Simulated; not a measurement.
# K2NaF6Mo, PBE: a self-consistent calculation at fixed positions

Program: an electronic-structure code (development build), plane waves with its own PAW datasets. The cell is strained, with displaced atoms. It was generated, and needn't be a real material.

## Input

Lengths are in Å, energies in eV and positions fractional. Keys for the starting density, mixing and convergence are left out.

```yaml
crystal:
  lattice:
    - [-0.099937, 4.301684, 4.163381]
    - [4.223436, -0.165316, 4.22876]
    - [4.192079, 4.335706, -0.133959]
  atoms:
    - { symbol: K, position: [0.277604, 0.222581, 0.251288] }
    - { symbol: K, position: [0.771978, 0.761686, 0.737201] }
    - { symbol: Na, position: [0.489802, 0.50311, 0.553108] }
    - { symbol: F, position: [0.783824, 0.218087, 0.25621] }
    - { symbol: F, position: [0.199207, 0.759531, 0.221079] }
    - { symbol: F, position: [0.268971, 0.760224, 0.781523] }
    - { symbol: F, position: [0.725948, 0.233586, 0.780789] }
    - { symbol: F, position: [0.199991, 0.250631, 0.767001] }
    - { symbol: F, position: [0.808443, 0.747379, 0.192559] }
    - { symbol: Mo, position: [0.026288, 0.994504, 0.9826] }
kpoints:
  mp_grid: { grid: [4, 4, 4], shift: [0.0, 0.0, 0.5] }
magnetization:
  spin_polarized: false
scf:
  occupations: { method: fermi_dirac }
  lower_state_search: "off"
hamiltonian:
  pseudopotentials: { kind: paw }
  xc: pbe
basis:
  ecutwfc: 420
```

## Result

- Free energy: -14374.9276 eV per cell, -1437.4928 eV per atom (its zero depends on the PAW datasets)
- Energy extrapolated to zero smearing: -14374.7344 eV per cell
- Valence electrons: 83
- k-points at the start of the run: 32
- Spin: not polarised

Electrons near each atom are the smooth valence density's integral over a sphere (radii in Å: K 1.40, Na 1.40, F 0.96, Mo 1.40). The spheres may overlap, only waves up to 11 Å⁻¹ are summed, and the values aren't ionic charges.

| Atom | Electrons |
|---|---|
| K 1 | 7.80 |
| K 2 | 7.81 |
| Na 3 | 8.53 |
| F 4 | 6.70 |
| F 5 | 6.79 |
| F 6 | 6.81 |
| F 7 | 6.71 |
| F 8 | 6.79 |
| F 9 | 6.74 |
| Mo 10 | 13.63 |

Long-wave Fourier components of the smooth valence density, as the integral over the cell of the density times exp(-iG·r), in electrons:

| h k l | d, Å | Re | Im |
|---|---|---|---|
| 0 1 0 | 5.068 | 7.49 | 0.64 |
| 0 0 1 | 5.023 | 9.32 | 3.92 |
| 1 0 0 | 4.971 | 8.70 | -1.98 |
| 1 1 1 | 4.819 | 8.08 | 2.37 |
| 1 0 1 | 4.396 | 17.3 | -6.11 |
| 1 1 0 | 4.259 | 17.5 | 2.63 |
| 0 1 1 | 4.256 | 16.4 | 0.22 |
| 0 1 -1 | 3.132 | 14.1 | 4.75 |
| 1 -1 0 | 3.106 | 13.6 | -3.27 |
| 1 0 -1 | 3.037 | 14.2 | 3.14 |
| 1 1 2 | 3.012 | 13.7 | 0.01 |
| 2 1 1 | 2.990 | 14.6 | -15.0 |
| 1 2 1 | 2.985 | 13.1 | 1.14 |
| 1 -1 1 | 2.689 | -4.64 | 0.01 |

This state isn't known to be the ground state.
